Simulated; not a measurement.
# Pd3Y, r2SCAN: a self-consistent calculation at fixed positions

Program: an electronic-structure code (development build), plane waves with its own PAW datasets. The cell matches entry 1522384 of the Crystallography Open Database, at 1.002 times its volume per atom.

## Input

Lengths are in Å, energies in eV and positions fractional. Keys for the starting density, mixing and convergence are left out.

```yaml
crystal:
  lattice:
    - [4.07051637, 0.0, 0.0]
    - [0.0, 4.07051637, 0.0]
    - [0.0, 0.0, 4.07051637]
  atoms:
    - { symbol: Pd, position: [0.0, 0.5, 0.5] }
    - { symbol: Pd, position: [0.5, 0.0, 0.5] }
    - { symbol: Pd, position: [0.5, 0.5, 0.0] }
    - { symbol: "Y", position: [0.0, 0.0, 0.0] }
kpoints:
  mp_grid: { grid: [5, 5, 5], shift: [0.5, 0.5, 0.5] }
magnetization:
  spin_polarized: false
scf:
  occupations: { method: fermi_dirac }
  lower_state_search: "off"
hamiltonian:
  pseudopotentials: { kind: paw }
  xc: r2scan
basis:
  ecutwfc: 500
```

## Result

- Free energy: -24820.5028 eV per cell, -6205.1257 eV per atom (its zero depends on the PAW datasets)
- Energy extrapolated to zero smearing: -24820.4723 eV per cell
- Valence electrons: 65
- k-points at the start of the run: 10
- Spin: not polarised

Electrons near each atom are the smooth valence density's integral over a sphere (radii in Å: Pd 1.40, Y 1.40). The spheres may overlap, only waves up to 11 Å⁻¹ are summed, and the values aren't ionic charges.

| Atom | Electrons |
|---|---|
| Pd 1 | 17.43 |
| Pd 2 | 17.43 |
| Pd 3 | 17.43 |
| Y 4 | 9.07 |

Long-wave Fourier components of the smooth valence density, as its integral over the cell times exp(-iG·r), in electrons:

| h k l | d, Å | Re | Im |
|---|---|---|---|
| 0 0 1 | 4.071 | -7.12 | 0.00 |
| 0 1 0 | 4.071 | -7.12 | 0.00 |
| 1 0 0 | 4.071 | -7.12 | 0.00 |
| 0 1 1 | 2.878 | -6.31 | 0.00 |
| 0 1 -1 | 2.878 | -6.31 | 0.00 |
| 1 0 1 | 2.878 | -6.31 | 0.00 |
| 1 0 -1 | 2.878 | -6.31 | 0.00 |
| 1 1 0 | 2.878 | -6.31 | 0.00 |
| 1 -1 0 | 2.878 | -6.31 | 0.00 |
| 1 1 1 | 2.350 | 31.3 | 0.00 |
| 1 1 -1 | 2.350 | 31.3 | 0.00 |
| 1 -1 1 | 2.350 | 31.3 | 0.00 |
| 1 -1 -1 | 2.350 | 31.3 | 0.00 |
| 0 0 2 | 2.035 | 25.8 | 0.00 |

This state isn't known to be the ground state.
